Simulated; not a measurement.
# Ag2K2F8, a composed functional: a self-consistent calculation at fixed positions

Program: an electronic-structure code (development build), plane waves with its own PAW datasets. The cell is a known structure type with other elements put in, at an estimated volume, with no exact symmetry. It was generated, and needn't be a real material.

## Input

Lengths are in Å, energies in eV and positions fractional. Keys for the starting density, mixing and convergence are left out.

```yaml
crystal:
  lattice:
    - [0.03322895, 5.6181495, -0.06131139]
    - [5.8570165, 0.03322895, 0.11098956]
    - [2.83547133, 2.88626128, -5.80499652]
  atoms:
    - { symbol: Ag, position: [0.488868, 0.993328, 0.012095] }
    - { symbol: Ag, position: [0.987063, 0.497899, 0.988904] }
    - { symbol: K, position: [0.251206, 0.240543, 0.499271] }
    - { symbol: K, position: [0.751602, 0.770269, 0.493826] }
    - { symbol: F, position: [0.763937, 0.275486, 0.771698] }
    - { symbol: F, position: [0.253299, 0.453517, 0.774745] }
    - { symbol: F, position: [0.457038, 0.952082, 0.780844] }
    - { symbol: F, position: [0.945029, 0.800361, 0.781819] }
    - { symbol: F, position: [0.707687, 0.561338, 0.242009] }
    - { symbol: F, position: [0.229284, 0.744102, 0.230922] }
    - { symbol: F, position: [0.064955, 0.248327, 0.228664] }
    - { symbol: F, position: [0.552551, 0.02714, 0.219064] }
kpoints:
  mp_grid: { grid: [4, 4, 3], shift: [0.5, 0.5, 0.5] }
magnetization:
  spin_polarized: false
scf:
  occupations: { method: gaussian, width: 0.2434 }
  lower_state_search: "off"
hamiltonian:
  pseudopotentials: { kind: paw }
  xc: { exchange: { rpw86: 0.74, rpbe: 0.26 }, correlation: pbesol }
basis:
  ecutwfc: 420
```

## Result

- Free energy: -24902.9482 eV per cell, -2075.2457 eV per atom (its zero depends on the PAW datasets)
- Energy extrapolated to zero smearing: -24902.9482 eV per cell
- Valence electrons: 112
- k-points at the start of the run: 24
- Spin: not polarised

Electrons near each atom are the smooth valence density's integral over a sphere (radii in Å: Ag 1.40, K 1.40, F 0.96). The spheres may overlap, only waves up to 11 Å⁻¹ are summed, and the values aren't ionic charges.

| Atom | Electrons |
|---|---|
| Ag 1 | 19.62 |
| Ag 2 | 18.87 |
| K 3 | 7.86 |
| K 4 | 7.86 |
| F 5 | 6.69 |
| F 6 | 6.79 |
| F 7 | 6.75 |
| F 8 | 6.69 |
| F 9 | 6.66 |
| F 10 | 6.79 |
| F 11 | 6.66 |
| F 12 | 6.83 |

Long-wave Fourier components of the smooth valence density, as its integral over the cell times exp(-iG·r), in electrons:

| h k l | d, Å | Re | Im |
|---|---|---|---|
| 0 0 1 | 5.826 | 26.0 | -0.59 |
| 0 1 0 | 5.312 | 2.51 | 1.55 |
| 0 1 1 | 5.153 | 2.04 | -0.71 |
| 1 0 1 | 5.103 | -1.38 | 3.31 |
| 1 0 0 | 5.017 | -0.75 | 0.04 |
| 1 1 1 | 4.078 | -32.7 | -0.84 |
| 1 -1 0 | 4.028 | -29.2 | 0.75 |
| 1 -1 1 | 3.380 | -39.6 | -1.93 |
| 1 1 0 | 3.358 | -40.8 | -2.84 |
| 1 1 2 | 3.324 | -37.4 | -1.12 |
| 0 1 -1 | 3.294 | -1.47 | 1.83 |
| 1 -1 -1 | 3.251 | -39.3 | -0.16 |
| 1 0 2 | 3.227 | -0.79 | 4.68 |
| 0 1 2 | 3.181 | -0.73 | -4.94 |

This state isn't known to be the ground state.
